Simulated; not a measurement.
# Cu2O4H4, PBE: a self-consistent calculation at fixed positions

Program: an electronic-structure code (development build), plane waves with its own PAW datasets. The cell is strained, with displaced atoms. It was generated, and needn't be a real material.

## Input

Lengths are in Å, energies in eV and positions fractional. Keys for the starting density, mixing and convergence are left out.

```yaml
crystal:
  lattice:
    - [2.800371, -0.016242, -0.125777]
    - [1.429375, -5.280556, 0.01837]
    - [0.224333, 0.080643, -5.273799]
  atoms:
    - { symbol: Cu, position: [0.169375, 0.63982, 0.755103] }
    - { symbol: Cu, position: [0.804509, 0.363054, 0.254202] }
    - { symbol: O, position: [0.556101, 0.875238, 0.746539] }
    - { symbol: O, position: [0.446172, 0.112459, 0.24362] }
    - { symbol: O, position: [0.806238, 0.399287, 0.799032] }
    - { symbol: O, position: [0.190879, 0.600585, 0.304127] }
    - { symbol: H, position: [0.519757, 0.99349, 0.581252] }
    - { symbol: H, position: [0.490046, 0.009617, 0.091345] }
    - { symbol: H, position: [0.893989, 0.200862, 0.811861] }
    - { symbol: H, position: [0.103874, 0.798332, 0.309576] }
kpoints:
  mp_grid: { grid: [7, 4, 4], shift: [0.0, 0.0, 0.5] }
magnetization:
  spin_polarized: false
scf:
  occupations: { method: fermi_dirac }
  lower_state_search: "off"
hamiltonian:
  pseudopotentials: { kind: paw }
  xc: pbe
basis:
  ecutwfc: 420
```

## Result

- Free energy: -15579.9653 eV per cell, -1557.9965 eV per atom (its zero depends on the PAW datasets)
- Energy extrapolated to zero smearing: -15579.9001 eV per cell
- Valence electrons: 66
- k-points at the start of the run: 56
- Spin: not polarised

Electrons near each atom are the smooth valence density's integral over a sphere (radii in Å: Cu 1.40, O 0.95, H 0.66). The spheres may overlap, only waves up to 11 Å⁻¹ are summed, and the values aren't ionic charges.

| Atom | Electrons |
|---|---|
| Cu 1 | 19.45 |
| Cu 2 | 19.32 |
| O 3 | 5.79 |
| O 4 | 5.88 |
| O 5 | 5.79 |
| O 6 | 5.81 |
| H 7 | 0.80 |
| H 8 | 1.09 |
| H 9 | 0.86 |
| H 10 | 0.87 |

Long-wave Fourier components of the smooth valence density, as its integral over the cell times exp(-iG·r), in electrons:

| h k l | d, Å | Re | Im |
|---|---|---|---|
| 0 1 0 | 5.270 | -21.0 | 0.48 |
| 0 1 -1 | 3.782 | 24.3 | -1.80 |
| 0 1 1 | 3.664 | -23.8 | -2.02 |
| 1 1 0 | 2.708 | 6.23 | 0.69 |
| 1 0 0 | 2.690 | 6.24 | 1.04 |
| 0 2 0 | 2.635 | -1.28 | 0.10 |
| 0 0 2 | 2.628 | -41.8 | 5.75 |
| 1 0 1 | 2.490 | 13.9 | 3.60 |
| 1 1 1 | 2.486 | -13.3 | -3.27 |
| 0 2 -1 | 2.386 | -11.6 | 2.10 |
| 0 1 -2 | 2.382 | 16.2 | 5.12 |
| 1 1 -1 | 2.336 | 12.9 | -0.15 |
| 0 2 1 | 2.326 | 11.4 | -0.03 |
| 0 1 2 | 2.323 | 15.4 | -5.50 |

This state isn't known to be the ground state.
